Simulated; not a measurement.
# CSiH6, CAM-B3LYP: a self-consistent calculation at fixed positions

Program: an electronic-structure code (development build), plane waves with its own PAW datasets. The system is an isolated atom, molecule or cluster in a periodic box.

## Input

Lengths are in Å, energies in eV and positions fractional. Keys for the starting density, mixing and convergence are left out.

```yaml
crystal:
  lattice:
    - [12.486298, 0.0, 0.0]
    - [0.0, 11.727341, 0.0]
    - [0.0, 0.0, 12.171955]
  atoms:
    - { symbol: C, position: [0.428250138, 0.523858592, 0.534338905] }
    - { symbol: Si, position: [0.565356055, 0.473429015, 0.48587963] }
    - { symbol: H, position: [0.429973739, 0.528321211, 0.618962909] }
    - { symbol: H, position: [0.413531297, 0.604516796, 0.496778986] }
    - { symbol: H, position: [0.371444485, 0.466437826, 0.499474584] }
    - { symbol: H, position: [0.617976727, 0.415867678, 0.56869387] }
    - { symbol: H, position: [0.555286148, 0.395483204, 0.381037091] }
    - { symbol: H, position: [0.628555515, 0.566263827, 0.460194014] }
kpoints:
  mp_grid: { grid: [1, 1, 1], shift: [0, 0, 0] }
magnetization:
  spin_polarized: false
scf:
  occupations: { method: fermi_dirac }
hamiltonian:
  pseudopotentials: { kind: paw }
  xc: cam_b3lyp
basis:
  ecutwfc: 420
```

## Result

- Free energy: -987.9251 eV per cell, -123.4906 eV per atom (its zero depends on the PAW datasets)
- Valence electrons: 14
- k-points at the start of the run: 1
- Spin: not polarised

Electrons near each atom are the smooth valence density's integral over a sphere (radii in Å: C 1.06, Si 1.40, H 0.66). The spheres may overlap, only waves up to 11 Å⁻¹ are summed, and the values aren't ionic charges.

| Atom | Electrons |
|---|---|
| C 1 | 4.62 |
| Si 2 | 4.23 |
| H 3 | 0.94 |
| H 4 | 0.90 |
| H 5 | 0.90 |
| H 6 | 0.80 |
| H 7 | 0.68 |
| H 8 | 0.80 |

Long-wave Fourier components of the smooth valence density, as its integral over the cell times exp(-iG·r), in electrons:

| h k l | d, Å | Re | Im |
|---|---|---|---|
| 1 0 0 | 12.486 | -11.6 | -0.09 |
| 0 0 1 | 12.172 | -12.7 | 0.62 |
| 0 1 0 | 11.727 | -12.6 | -0.18 |
| 1 0 1 | 8.716 | 11.3 | -0.32 |
| 1 0 -1 | 8.716 | 9.58 | 0.68 |
| 1 1 0 | 8.548 | 11.4 | 0.43 |
| 1 -1 0 | 8.548 | 9.49 | 0.09 |
| 0 1 1 | 8.445 | 11.1 | -0.71 |
| 0 1 -1 | 8.445 | 11.8 | 0.71 |
| 1 1 1 | 6.995 | -10.7 | 0.42 |
| 1 1 -1 | 6.995 | -9.87 | -1.08 |
| 1 -1 1 | 6.995 | -9.86 | 0.13 |
| 1 -1 -1 | 6.995 | -7.43 | -0.74 |
| 2 0 0 | 6.243 | 5.87 | 0.52 |

This state isn't known to be the ground state.
